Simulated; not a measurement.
# HfGe6Fe6, r2SCAN: a self-consistent calculation at fixed positions

Program: an electronic-structure code (development build), plane waves with its own PAW datasets. The cell matches entry 1008889 of the Crystallography Open Database, at 0.996 times its volume per atom.

## Input

Lengths are in Å, energies in eV and positions fractional. Keys for the starting density, mixing and convergence are left out.

```yaml
crystal:
  lattice:
    - [5.018688, 0.0, 0.0]
    - [-2.509344, 4.346314, 0.0]
    - [0.0, 0.0, 8.004833]
  atoms:
    - { symbol: Hf, position: [0.0, 0.0, 0.0] }
    - { symbol: Ge, position: [0.3333, 0.6667, 0.5] }
    - { symbol: Ge, position: [0.6666, 0.3333, 0.5] }
    - { symbol: Ge, position: [0.3333, 0.6667, 0.0] }
    - { symbol: Ge, position: [0.6666, 0.3333, 0.0] }
    - { symbol: Ge, position: [0.0, 0.0, 0.341] }
    - { symbol: Ge, position: [0.0, 0.0, 0.659] }
    - { symbol: Fe, position: [0.5, 0.0, 0.248] }
    - { symbol: Fe, position: [0.5, 0.5, 0.248] }
    - { symbol: Fe, position: [0.0, 0.5, 0.248] }
    - { symbol: Fe, position: [0.0, 0.5, 0.752] }
    - { symbol: Fe, position: [0.5, 0.5, 0.752] }
    - { symbol: Fe, position: [0.5, 0.0, 0.752] }
kpoints:
  mp_grid: { grid: [4, 4, 3], shift: [0.0, 0.0, 0.0] }
magnetization:
  spin_polarized: false
scf:
  occupations: { method: fermi_dirac }
  lower_state_search: "off"
hamiltonian:
  pseudopotentials: { kind: paw }
  xc: r2scan
basis:
  ecutwfc: 500
```

## Result

- Free energy: -68464.1468 eV per cell, -5266.4728 eV per atom (its zero depends on the PAW datasets)
- Energy extrapolated to zero smearing: -68463.8065 eV per cell
- Valence electrons: 206
- k-points at the start of the run: 14
- Spin: not polarised

Electrons near each atom are the smooth valence density's integral over a sphere (radii in Å: Hf 1.40, Ge 1.40, Fe 1.40). The spheres may overlap, only waves up to 11 Å⁻¹ are summed, and the values aren't ionic charges.

| Atom | Electrons |
|---|---|
| Hf 1 | 23.85 |
| Ge 2 | 13.28 |
| Ge 3 | 13.28 |
| Ge 4 | 13.46 |
| Ge 5 | 13.46 |
| Ge 6 | 13.23 |
| Ge 7 | 13.23 |
| Fe 8 | 16.22 |
| Fe 9 | 16.22 |
| Fe 10 | 16.22 |
| Fe 11 | 16.22 |
| Fe 12 | 16.22 |
| Fe 13 | 16.22 |

Long-wave Fourier components of the smooth valence density, as its integral over the cell times exp(-iG·r), in electrons:

| h k l | d, Å | Re | Im |
|---|---|---|---|
| 0 0 1 | 8.005 | 11.2 | 0.00 |
| 0 1 0 | 4.346 | -6.06 | 0.00 |
| 1 0 0 | 4.346 | -6.07 | -0.01 |
| 1 -1 0 | 4.346 | -6.07 | -0.01 |
| 0 0 2 | 4.002 | -23.4 | 0.00 |
| 0 1 1 | 3.820 | 7.71 | 0.00 |
| 0 1 -1 | 3.820 | 7.71 | 0.00 |
| 1 0 1 | 3.820 | 7.71 | 0.00 |
| 1 0 -1 | 3.820 | 7.71 | 0.00 |
| 1 -1 1 | 3.820 | 7.71 | 0.00 |
| 1 -1 -1 | 3.820 | 7.71 | 0.00 |
| 0 1 2 | 2.944 | 12.8 | 0.00 |
| 0 1 -2 | 2.944 | 12.8 | 0.00 |
| 1 0 2 | 2.944 | 12.8 | -0.01 |

This state isn't known to be the ground state.
